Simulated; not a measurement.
# Si2Cr2U, PBE: a self-consistent calculation at fixed positions

Program: an electronic-structure code (development build), plane waves with its own PAW datasets. The cell matches entry 1532855 of the Crystallography Open Database, at 1.012 times its volume per atom.

## Input

Lengths are in Å, energies in eV and positions fractional. Keys for the starting density, mixing and convergence are left out.

```yaml
crystal:
  lattice:
    - [-1.96412518, 1.96412518, 5.27397478]
    - [1.96412518, -1.96412518, 5.27397478]
    - [1.96412518, 1.96412518, -5.27397478]
  atoms:
    - { symbol: Si, position: [0.38631, 0.38631, 0.0] }
    - { symbol: Si, position: [0.61369, 0.61369, 0.0] }
    - { symbol: Cr, position: [0.75, 0.25, 0.5], spin: 3.0 }
    - { symbol: Cr, position: [0.25, 0.75, 0.5], spin: -3.0 }
    - { symbol: U, position: [0.0, 0.0, 0.0], spin: 2.0 }
kpoints:
  mp_grid: { grid: [5, 5, 6], shift: [0.0, 0.0, 0.0] }
magnetization:
  spin_polarized: true
scf:
  occupations: { method: fermi_dirac }
hamiltonian:
  pseudopotentials: { kind: paw }
  xc: pbe
basis:
  ecutwfc: 420
```

## Result

- Free energy: -22118.9850 eV per cell, -4423.7970 eV per atom (its zero depends on the PAW datasets)
- Energy extrapolated to zero smearing: -22118.8595 eV per cell
- Valence electrons: 50
- k-points at the start of the run: 48
- Spin: collinear
- Total spin moment of the cell: about 2.2 μB

Electrons near each atom are the smooth valence density's integral over a sphere (radii in Å: Si 1.40, Cr 1.40, U 1.40). The spheres may overlap, only waves up to 11 Å⁻¹ are summed, and the values aren't ionic charges. The spin moments are the program's own, from other spheres that don't overlap.

| Atom | Electrons | Spin moment, μB |
|---|---|---|
| Si 1 | 3.84 | -0.01 |
| Si 2 | 3.84 | -0.01 |
| Cr 3 | 13.59 | 1.80 |
| Cr 4 | 13.59 | -1.77 |
| U 5 | 10.87 | 1.84 |

Long-wave Fourier components of the smooth valence density, as the integral over the cell of the density times exp(-iG·r), in electrons:

| h k l | d, Å | Re | Im |
|---|---|---|---|
| 1 1 -1 | 5.274 | -13.5 | 0.00 |
| 0 1 0 | 3.681 | 4.65 | 0.01 |
| 0 1 -1 | 3.681 | 4.65 | -0.01 |
| 1 0 0 | 3.681 | 4.65 | -0.01 |
| 1 0 -1 | 3.681 | 4.65 | 0.01 |
| 1 -1 0 | 2.778 | -11.4 | 0.00 |
| 0 0 1 | 2.778 | -11.4 | 0.00 |
| 2 2 -2 | 2.637 | 19.8 | 0.00 |
| 1 2 -1 | 2.620 | 4.95 | 0.00 |
| 1 2 -2 | 2.620 | 4.95 | 0.00 |
| 2 1 -1 | 2.620 | 4.95 | 0.00 |
| 2 1 -2 | 2.620 | 4.95 | 0.00 |
| 0 2 -1 | 2.458 | 19.8 | 0.00 |
| 1 1 0 | 2.458 | 19.8 | 0.00 |

This state isn't known to be the ground state. An open f shell has many self-consistent states, and a run often ends in a higher one.
